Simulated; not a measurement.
# Ga2K2Ge2H2O6Nd2N2, PBE: a self-consistent calculation at fixed positions

Program: an electronic-structure code (development build), plane waves with its own PAW datasets. The cell is a stack of two films. It was generated, and needn't be a real material.

## Input

Lengths are in Å, energies in eV and positions fractional. Keys for the starting density, mixing and convergence are left out.

```yaml
crystal:
  lattice:
    - [5.992585, -0.145127, 0.081519]
    - [2.471492, 5.174759, 0.042456]
    - [0.127627, 0.0123, 9.370138]
  atoms:
    - { symbol: Ga, position: [0.395949, 0.812714, 0.09065] }
    - { symbol: Ga, position: [0.859607, 0.238645, 0.378319] }
    - { symbol: K, position: [0.256572, 0.337102, 0.21511] }
    - { symbol: K, position: [0.72682, 0.725388, 0.505346] }
    - { symbol: Ge, position: [0.702927, 0.418917, 0.074246] }
    - { symbol: Ge, position: [0.128945, 0.86065, 0.325431] }
    - { symbol: H, position: [0.568234, 0.937178, 0.185049] }
    - { symbol: H, position: [0.002218, 0.370139, 0.477602] }
    - { symbol: O, position: [0.507241, 0.361192, 0.730945] }
    - { symbol: O, position: [0.976154, 0.843877, 0.75338] }
    - { symbol: O, position: [0.230273, 0.439876, 0.904131] }
    - { symbol: O, position: [0.218389, 0.96849, 0.914414] }
    - { symbol: O, position: [0.706753, 0.509907, 0.870883] }
    - { symbol: O, position: [0.489487, 0.901088, 0.759252] }
    - { symbol: Nd, position: [0.702143, 0.997956, 0.906516] }
    - { symbol: Nd, position: [0.026774, 0.319378, 0.746323] }
    - { symbol: "N", position: [0.361321, 0.642776, 0.823969] }
    - { symbol: "N", position: [0.709597, 0.99782, 0.65795] }
kpoints:
  mp_grid: { grid: [4, 4, 2], shift: [0.0, 0.5, 0.0] }
magnetization:
  spin_polarized: false
scf:
  occupations: { method: fermi_dirac }
  lower_state_search: "off"
hamiltonian:
  pseudopotentials: { kind: paw }
  xc: pbe
basis:
  ecutwfc: 420
```

## Result

- Free energy: -38079.0500 eV per cell, -2115.5028 eV per atom (its zero depends on the PAW datasets)
- Energy extrapolated to zero smearing: -38078.4863 eV per cell
- Valence electrons: 148
- k-points at the start of the run: 16
- Spin: not polarised

Electrons near each atom are the smooth valence density's integral over a sphere (radii in Å: Ga 1.40, K 1.40, Ge 1.40, H 0.66, O 0.95, Nd 1.40, N 1.02). The spheres may overlap, only waves up to 11 Å⁻¹ are summed, and the values aren't ionic charges.

| Atom | Electrons |
|---|---|
| Ga 1 | 12.41 |
| Ga 2 | 12.25 |
| K 3 | 7.96 |
| K 4 | 8.15 |
| Ge 5 | 13.09 |
| Ge 6 | 12.99 |
| H 7 | 0.64 |
| H 8 | 0.70 |
| O 9 | 5.45 |
| O 10 | 5.56 |
| O 11 | 5.50 |
| O 12 | 5.53 |
| O 13 | 5.64 |
| O 14 | 5.51 |
| Nd 15 | 11.85 |
| Nd 16 | 11.63 |
| N 17 | 4.35 |
| N 18 | 4.54 |

Long-wave Fourier components of the smooth valence density, as its integral over the cell times exp(-iG·r), in electrons:

| h k l | d, Å | Re | Im |
|---|---|---|---|
| 0 0 1 | 9.367 | 23.6 | 14.0 |
| 1 0 0 | 5.469 | 0.00 | 9.42 |
| 0 1 0 | 5.233 | 4.24 | 0.16 |
| 1 1 0 | 4.916 | 15.2 | -18.0 |
| 1 0 1 | 4.772 | -31.5 | -12.7 |
| 0 0 2 | 4.684 | -15.8 | 20.0 |
| 1 0 -1 | 4.676 | -11.9 | -1.29 |
| 0 1 1 | 4.576 | -5.69 | 2.04 |
| 0 1 -1 | 4.561 | -6.54 | 1.54 |
| 1 1 1 | 4.397 | -8.10 | -25.1 |
| 1 1 -1 | 4.310 | 14.6 | 10.2 |
| 1 0 2 | 3.599 | -8.05 | 39.2 |
| 1 0 -2 | 3.517 | -11.7 | -1.87 |
| 0 1 2 | 3.496 | -0.88 | 16.3 |

This state isn't known to be the ground state.
